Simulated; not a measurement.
# SmPd2Ga2, r2SCAN: a self-consistent calculation at fixed positions

Program: an electronic-structure code (development build), plane waves with its own PAW datasets. The cell is strained, with displaced atoms. It was generated, and needn't be a real material.

## Input

Lengths are in Å, energies in eV and positions fractional. Keys for the starting density, mixing and convergence are left out.

```yaml
crystal:
  lattice:
    - [-0.013982, 4.357753, 0.010739]
    - [4.28556, -0.013982, 0.001489]
    - [2.13395, 2.158626, -5.23477]
  atoms:
    - { symbol: Sm, position: [0.978163, 0.953908, 0.015271] }
    - { symbol: Pd, position: [0.752511, 0.232938, 0.507784] }
    - { symbol: Pd, position: [0.24261, 0.74942, 0.515397] }
    - { symbol: Ga, position: [0.413452, 0.391164, 0.244279] }
    - { symbol: Ga, position: [0.615441, 0.616976, 0.771735] }
kpoints:
  mp_grid: { grid: [5, 5, 4], shift: [0.5, 0.5, 0.5] }
magnetization:
  spin_polarized: false
scf:
  occupations: { method: fermi_dirac }
  lower_state_search: standard
hamiltonian:
  pseudopotentials: { kind: paw }
  xc: r2scan
basis:
  ecutwfc: 500
```

## Result

- Free energy: -29808.9496 eV per cell, -5961.7899 eV per atom (its zero depends on the PAW datasets)
- Energy extrapolated to zero smearing: -29808.8378 eV per cell
- Valence electrons: 78
- k-points at the start of the run: 50
- Spin: not polarised

Electrons near each atom are the smooth valence density's integral over a sphere (radii in Å: Sm 1.40, Pd 1.40, Ga 1.40). The spheres may overlap, only waves up to 11 Å⁻¹ are summed, and the values aren't ionic charges.

| Atom | Electrons |
|---|---|
| Sm 1 | 13.61 |
| Pd 2 | 17.37 |
| Pd 3 | 17.38 |
| Ga 4 | 12.27 |
| Ga 5 | 12.27 |

Long-wave Fourier components of the smooth valence density, as its integral over the cell times exp(-iG·r), in electrons:

| h k l | d, Å | Re | Im |
|---|---|---|---|
| 0 0 1 | 5.241 | -16.4 | 0.95 |
| 1 0 0 | 4.031 | -5.05 | 3.05 |
| 1 0 1 | 4.017 | -2.92 | 2.42 |
| 0 1 0 | 3.968 | -3.95 | 3.60 |
| 0 1 1 | 3.966 | -6.29 | 3.27 |
| 1 -1 0 | 3.065 | 3.36 | -1.58 |
| 1 1 1 | 3.046 | 2.55 | -0.15 |
| 1 0 -1 | 2.733 | 15.4 | 1.36 |
| 1 0 2 | 2.719 | 19.1 | -2.63 |
| 0 1 -1 | 2.709 | 16.6 | 3.12 |
| 0 1 2 | 2.707 | 20.6 | -0.78 |
| 1 -1 -1 | 2.650 | 31.1 | 0.22 |
| 1 -1 1 | 2.643 | 28.2 | -4.22 |
| 1 1 0 | 2.638 | 31.4 | 4.15 |

This state isn't known to be the ground state.
